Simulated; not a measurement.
# SmTe, a composed functional: a self-consistent calculation at fixed positions

Program: an electronic-structure code (development build), plane waves with its own PAW datasets. The cell is a known structure type with other elements put in, at an estimated volume. It was generated, and needn't be a real material.

## Input

Lengths are in Å, energies in eV and positions fractional. Keys for the starting density, mixing and convergence are left out.

```yaml
crystal:
  lattice:
    - [0.0, 3.222196, 3.222196]
    - [3.222196, 0.0, 3.222196]
    - [3.222196, 3.222196, 0.0]
  atoms:
    - { symbol: Sm, position: [0.0, 0.0, 0.0] }
    - { symbol: Te, position: [0.5, 0.5, 0.5] }
kpoints:
  mp_grid: { grid: [3, 3, 3], shift: [0, 0, 0] }
magnetization:
  spin_polarized: false
scf:
  occupations: { method: fermi_dirac }
hamiltonian:
  pseudopotentials: { kind: paw }
  xc:
    exchange: pbe
    correlation: pbe
    exx: { coeff: 0.356, omega: 0.107 }
basis:
  ecutwfc: 420
```

## Result

The hybrid ran on the mesh above. Its free energy and density were then corrected to a 5×5×5 mesh, by adding the change that a PBE run showed between the two meshes.

- Free energy: -15231.9104 eV per cell, -7615.9552 eV per atom (its zero depends on the PAW datasets)
- Valence electrons: 32
- Spin: not polarised

Electrons near each atom are the smooth valence density's integral over a sphere (radii in Å: Sm 1.40, Te 1.40). The spheres may overlap, only waves up to 11 Å⁻¹ are summed, and the values aren't ionic charges.

| Atom | Electrons |
|---|---|
| Sm 1 | 13.79 |
| Te 2 | 14.31 |

Long-wave Fourier components of the smooth valence density, as its integral over the cell times exp(-iG·r), in electrons:

| h k l | d, Å | Re | Im |
|---|---|---|---|
| 0 0 1 | 3.721 | -0.69 | 0.00 |
| 0 1 0 | 3.721 | -0.69 | 0.00 |
| 1 0 0 | 3.721 | -0.67 | 0.00 |
| 1 1 1 | 3.721 | -0.69 | 0.00 |
| 0 1 1 | 3.222 | 19.5 | 0.00 |
| 1 0 1 | 3.222 | 19.5 | 0.00 |
| 1 1 0 | 3.222 | 19.5 | 0.00 |
| 1 2 1 | 2.278 | 13.5 | 0.00 |
| 2 1 1 | 2.278 | 13.5 | 0.00 |
| 0 1 -1 | 2.278 | 13.5 | 0.00 |
| 1 0 -1 | 2.278 | 13.5 | 0.00 |
| 1 1 2 | 2.278 | 13.5 | 0.00 |
| 1 -1 0 | 2.278 | 13.5 | 0.00 |
| 0 1 2 | 1.943 | -0.61 | 0.00 |

A later search on this cell and these settings reached a state 153 meV per atom lower, so the state above isn't the ground state.
